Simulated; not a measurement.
# Cl6HfTe4, r2SCAN: a self-consistent calculation at fixed positions

Program: an electronic-structure code (development build), plane waves with its own PAW datasets. The cell is strained, with displaced atoms. It was generated, and needn't be a real material.

## Input

Lengths are in Å, energies in eV and positions fractional. Keys for the starting density, mixing and convergence are left out.

```yaml
crystal:
  lattice:
    - [6.686564, 0.011011, -0.001525]
    - [0.629208, 6.725061, -0.004855]
    - [1.920959, 1.985783, 7.285601]
  atoms:
    - { symbol: Cl, position: [0.135333, 0.586191, 0.132175] }
    - { symbol: Cl, position: [0.902836, 0.37083, 0.855965] }
    - { symbol: Hf, position: [0.02315, 0.005097, 0.98943] }
    - { symbol: Cl, position: [0.200018, 0.022971, 0.696993] }
    - { symbol: Cl, position: [0.809118, 0.000641, 0.291287] }
    - { symbol: Cl, position: [0.311148, 0.103282, 0.088587] }
    - { symbol: Cl, position: [0.713267, 0.902141, 0.898632] }
    - { symbol: Te, position: [0.53006, 0.451599, 0.285619] }
    - { symbol: Te, position: [0.44611, 0.564297, 0.740361] }
    - { symbol: Te, position: [0.240545, 0.664179, 0.448116] }
    - { symbol: Te, position: [0.722655, 0.285995, 0.580809] }
kpoints:
  mp_grid: { grid: [3, 3, 3], shift: [0.0, 0.5, 0.0] }
magnetization:
  spin_polarized: false
scf:
  occupations: { method: fermi_dirac }
  lower_state_search: "off"
hamiltonian:
  pseudopotentials: { kind: paw }
  xc: r2scan
basis:
  ecutwfc: 500
```

## Result

- Free energy: -50224.4929 eV per cell, -4565.8630 eV per atom (its zero depends on the PAW datasets)
- Energy extrapolated to zero smearing: -50224.4866 eV per cell
- Valence electrons: 132
- k-points at the start of the run: 14
- Spin: not polarised

Electrons near each atom are the smooth valence density's integral over a sphere (radii in Å: Cl 1.28, Hf 1.40, Te 1.40). The spheres may overlap, only waves up to 11 Å⁻¹ are summed, and the values aren't ionic charges.

| Atom | Electrons |
|---|---|
| Cl 1 | 6.18 |
| Cl 2 | 6.24 |
| Hf 3 | 23.88 |
| Cl 4 | 6.33 |
| Cl 5 | 6.26 |
| Cl 6 | 6.24 |
| Cl 7 | 6.22 |
| Te 8 | 14.02 |
| Te 9 | 13.93 |
| Te 10 | 13.99 |
| Te 11 | 13.89 |

Long-wave Fourier components of the smooth valence density, as its integral over the cell times exp(-iG·r), in electrons:

| h k l | d, Å | Re | Im |
|---|---|---|---|
| 0 0 1 | 7.287 | 8.47 | 4.81 |
| 0 1 0 | 6.489 | -0.54 | -3.42 |
| 1 0 0 | 6.477 | 4.02 | -6.43 |
| 0 1 1 | 5.634 | 37.0 | 2.81 |
| 1 0 1 | 5.513 | 23.3 | -1.66 |
| 1 1 1 | 4.756 | 7.03 | -5.25 |
| 1 1 0 | 4.652 | 60.3 | 3.59 |
| 1 -1 0 | 4.520 | 16.2 | 3.68 |
| 1 0 -1 | 4.367 | 30.9 | -3.83 |
| 0 1 -1 | 4.317 | 27.9 | -3.02 |
| 1 -1 -1 | 3.879 | 36.1 | 0.28 |
| 1 -1 1 | 3.805 | 25.3 | -2.59 |
| 0 0 2 | 3.644 | 7.37 | 2.96 |
| 0 1 2 | 3.606 | 16.3 | -0.83 |

This state isn't known to be the ground state.
